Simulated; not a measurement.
# H6Te2O6, a composed functional: a self-consistent calculation at fixed positions

Program: an electronic-structure code (development build), plane waves with its own PAW datasets. The cell is a known structure type with other elements put in, then strained and with its atoms displaced. It was generated, and needn't be a real material.

## Input

Lengths are in Å, energies in eV and positions fractional. Keys for the starting density, mixing and convergence are left out.

```yaml
crystal:
  lattice:
    - [6.223423, -0.002897, -0.020447]
    - [-3.114221, 5.41861, -0.012538]
    - [-0.011552, -0.014848, 3.545388]
  atoms:
    - { symbol: H, position: [0.226222, 0.130779, 0.261586] }
    - { symbol: H, position: [0.093332, 0.223867, 0.762544] }
    - { symbol: H, position: [0.881191, 0.097635, 0.236413] }
    - { symbol: H, position: [0.762036, 0.832523, 0.751401] }
    - { symbol: H, position: [0.896885, 0.74064, 0.246218] }
    - { symbol: H, position: [0.163508, 0.950211, 0.729847] }
    - { symbol: Te, position: [0.321425, 0.683518, 0.239841] }
    - { symbol: Te, position: [0.644794, 0.308746, 0.712582] }
    - { symbol: O, position: [0.397473, 0.296996, 0.194989] }
    - { symbol: O, position: [0.071749, 0.382654, 0.730629] }
    - { symbol: O, position: [0.68111, 0.074301, 0.234549] }
    - { symbol: O, position: [0.611227, 0.712464, 0.750408] }
    - { symbol: O, position: [0.916546, 0.600977, 0.262605] }
    - { symbol: O, position: [0.324667, 0.927705, 0.711744] }
kpoints:
  mp_grid: { grid: [4, 4, 5], shift: [0.0, 0.0, 0.0] }
magnetization:
  spin_polarized: false
scf:
  occupations: { method: fermi_dirac }
  lower_state_search: "off"
hamiltonian:
  pseudopotentials: { kind: paw }
  xc:
    exchange: { pbe: { weight: 1.0, kappa: 1.014, mu: 0.2405 } }
    correlation: lda
basis:
  ecutwfc: 420
```

## Result

- Free energy: -17678.6430 eV per cell, -1262.7602 eV per atom (its zero depends on the PAW datasets)
- Energy extrapolated to zero smearing: -17678.5945 eV per cell
- Valence electrons: 74
- k-points at the start of the run: 42
- Spin: not polarised

Electrons near each atom are the smooth valence density's integral over a sphere (radii in Å: H 0.66, Te 1.40, O 0.95). The spheres may overlap, only waves up to 11 Å⁻¹ are summed, and the values aren't ionic charges.

| Atom | Electrons |
|---|---|
| H 1 | 0.84 |
| H 2 | 0.85 |
| H 3 | 0.69 |
| H 4 | 1.40 |
| H 5 | 1.14 |
| H 6 | 0.83 |
| Te 7 | 13.74 |
| Te 8 | 13.76 |
| O 9 | 5.75 |
| O 10 | 5.73 |
| O 11 | 5.70 |
| O 12 | 5.94 |
| O 13 | 5.88 |
| O 14 | 5.80 |

Long-wave Fourier components of the smooth valence density, as its integral over the cell times exp(-iG·r), in electrons:

| h k l | d, Å | Re | Im |
|---|---|---|---|
| 0 1 0 | 5.417 | -9.21 | -0.74 |
| 1 -1 0 | 5.399 | -16.4 | -1.13 |
| 1 0 0 | 5.394 | -14.8 | -0.82 |
| 0 0 1 | 3.545 | -1.74 | -0.12 |
| 1 -2 0 | 3.125 | 10.1 | 1.31 |
| 1 1 0 | 3.122 | 5.71 | 1.25 |
| 2 -1 0 | 3.112 | 8.27 | 3.85 |
| 0 1 -1 | 2.978 | -9.59 | -0.41 |
| 1 0 -1 | 2.976 | 7.79 | 0.08 |
| 1 -1 -1 | 2.965 | -3.56 | 0.40 |
| 1 -1 1 | 2.961 | 8.99 | 4.11 |
| 0 1 1 | 2.955 | 9.89 | 1.51 |
| 1 0 1 | 2.949 | -8.94 | -3.28 |
| 0 2 0 | 2.708 | -13.1 | -0.54 |

This state isn't known to be the ground state.
